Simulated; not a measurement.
# O6Sr2CuTe, HSE06: a self-consistent calculation at fixed positions

Program: an electronic-structure code (development build), plane waves with its own PAW datasets. The cell is strained, with displaced atoms. It was generated, and needn't be a real material.

## Input

Lengths are in Å, energies in eV and positions fractional. Keys for the starting density, mixing and convergence are left out.

```yaml
crystal:
  lattice:
    - [-0.046454, 5.436215, -0.056212]
    - [5.553094, -0.046454, 0.008761]
    - [2.746491, 2.738697, -4.283688]
  atoms:
    - { symbol: O, position: [0.249354, 0.292752, 0.991276] }
    - { symbol: O, position: [0.323583, 0.772279, 0.979598] }
    - { symbol: O, position: [0.764996, 0.711261, 0.990317] }
    - { symbol: O, position: [0.71128, 0.163405, 0.023126] }
    - { symbol: O, position: [0.268769, 0.259967, 0.435935] }
    - { symbol: O, position: [0.712202, 0.691146, 0.559853] }
    - { symbol: Sr, position: [0.720453, 0.193121, 0.553894] }
    - { symbol: Sr, position: [0.266965, 0.733688, 0.509038] }
    - { symbol: Cu, position: [0.045324, 0.016572, 0.970802] }
    - { symbol: Te, position: [0.54594, 0.522307, 0.973923] }
kpoints:
  mp_grid: { grid: [2, 2, 3], shift: [0, 0, 0] }
magnetization:
  spin_polarized: false
scf:
  occupations: { method: fermi_dirac }
hamiltonian:
  pseudopotentials: { kind: paw }
  xc: hse06
basis:
  ecutwfc: 420
```

## Result

The hybrid ran on the mesh above. Its free energy and density were then corrected to a 4×4×4 mesh, by adding the change that a PBE run showed between the two meshes.

- Free energy: -24105.0465 eV per cell, -2410.5047 eV per atom (its zero depends on the PAW datasets)
- Valence electrons: 91
- k-points at the start of the run: 8
- Spin: not polarised

Electrons near each atom are the smooth valence density's integral over a sphere (radii in Å: O 0.95, Sr 1.40, Cu 1.40, Te 1.40). The spheres may overlap, only waves up to 11 Å⁻¹ are summed, and the values aren't ionic charges.

| Atom | Electrons |
|---|---|
| O 1 | 5.75 |
| O 2 | 5.86 |
| O 3 | 6.03 |
| O 4 | 5.67 |
| O 5 | 5.72 |
| O 6 | 5.86 |
| Sr 7 | 8.07 |
| Sr 8 | 8.01 |
| Cu 9 | 18.67 |
| Te 10 | 16.22 |

Long-wave Fourier components of the smooth valence density, as its integral over the cell times exp(-iG·r), in electrons:

| h k l | d, Å | Re | Im |
|---|---|---|---|
| 0 1 0 | 4.658 | 4.86 | 0.65 |
| 0 1 1 | 4.645 | 2.28 | 1.02 |
| 1 0 1 | 4.625 | 0.56 | -0.16 |
| 1 0 0 | 4.540 | -2.62 | -1.18 |
| 0 0 1 | 4.259 | 26.2 | 7.76 |
| 1 -1 0 | 3.917 | 25.0 | -0.27 |
| 1 1 1 | 3.852 | 22.9 | -3.89 |
| 1 -1 1 | 2.908 | 23.3 | 0.50 |
| 1 1 2 | 2.875 | 23.0 | -4.21 |
| 1 -1 -1 | 2.859 | 22.0 | -4.95 |
| 1 1 0 | 2.839 | 19.1 | -7.40 |
| 0 2 1 | 2.776 | 24.4 | 0.41 |
| 2 0 1 | 2.717 | 21.6 | -6.59 |
| 1 0 2 | 2.538 | 10.6 | 0.96 |

This state isn't known to be the ground state.
